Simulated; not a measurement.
# Au2O7As2, r2SCAN: a self-consistent calculation at fixed positions

Program: an electronic-structure code (development build), plane waves with its own PAW datasets. The cell is a crystal's, with a point defect. It was generated, and needn't be a real material.

## Input

Lengths are in Å, energies in eV and positions fractional. Keys for the starting density, mixing and convergence are left out.

```yaml
crystal:
  lattice:
    - [3.838124, 4.355057, 0.006046]
    - [3.757593, -4.285996, 0.037115]
    - [1.770831, 0.033494, -4.738597]
  atoms:
    - { symbol: Au, position: [0.329159, 0.698533, 0.497014] }
    - { symbol: Au, position: [0.715188, 0.32607, 0.487419] }
    - { symbol: O, position: [0.211185, 0.185783, 0.109543] }
    - { symbol: As, position: [0.758949, 0.82262, 0.916814] }
    - { symbol: O, position: [0.017639, 0.00504, 0.019811] }
    - { symbol: O, position: [0.357383, 0.389871, 0.786252] }
    - { symbol: O, position: [0.627058, 0.662148, 0.241638] }
    - { symbol: O, position: [0.396751, 0.060506, 0.328464] }
    - { symbol: As, position: [0.917883, 0.605328, 0.731565] }
    - { symbol: O, position: [0.61599, 0.952343, 0.670387] }
    - { symbol: O, position: [0.064844, 0.431156, 0.312271] }
kpoints:
  mp_grid: { grid: [3, 4, 4], shift: [0.5, 0.0, 0.5] }
magnetization:
  spin_polarized: false
scf:
  occupations: { method: fermi_dirac }
  lower_state_search: "off"
hamiltonian:
  pseudopotentials: { kind: paw }
  xc: r2scan
total_charge: -1
basis:
  ecutwfc: 500
```

## Result

- Free energy: -40001.0718 eV per cell, -3636.4611 eV per atom (its zero depends on the PAW datasets)
- Energy extrapolated to zero smearing: -40000.9931 eV per cell
- Valence electrons: 111
- k-points at the start of the run: 24
- Spin: not polarised

Electrons near each atom are the smooth valence density's integral over a sphere (radii in Å: Au 1.40, O 0.95, As 1.40). The spheres may overlap, only waves up to 11 Å⁻¹ are summed, and the values aren't ionic charges.

| Atom | Electrons |
|---|---|
| Au 1 | 18.24 |
| Au 2 | 18.01 |
| O 3 | 5.29 |
| As 4 | 16.32 |
| O 5 | 5.55 |
| O 6 | 5.49 |
| O 7 | 5.94 |
| O 8 | 5.48 |
| As 9 | 14.93 |
| O 10 | 5.74 |
| O 11 | 5.48 |

Long-wave Fourier components of the smooth valence density, as its integral over the cell times exp(-iG·r), in electrons:

| h k l | d, Å | Re | Im |
|---|---|---|---|
| 1 0 0 | 5.539 | -2.95 | 12.8 |
| 0 1 0 | 5.460 | -11.3 | 13.8 |
| 0 0 1 | 4.748 | -17.7 | 8.09 |
| 1 -1 0 | 4.320 | -3.60 | -0.47 |
| 1 0 1 | 4.217 | 2.55 | 9.68 |
| 0 1 1 | 4.156 | 5.82 | -0.49 |
| 1 1 0 | 3.565 | -8.69 | -1.40 |
| 1 1 1 | 3.485 | -42.7 | -1.50 |
| 1 -1 1 | 3.207 | 41.9 | 2.49 |
| 1 0 -1 | 3.200 | 26.4 | -1.81 |
| 0 1 -1 | 3.196 | 28.6 | 7.83 |
| 1 -1 -1 | 3.184 | 35.5 | 0.38 |
| 2 0 0 | 2.770 | -16.3 | 7.62 |
| 2 0 1 | 2.739 | -7.38 | -5.95 |

This state isn't known to be the ground state.
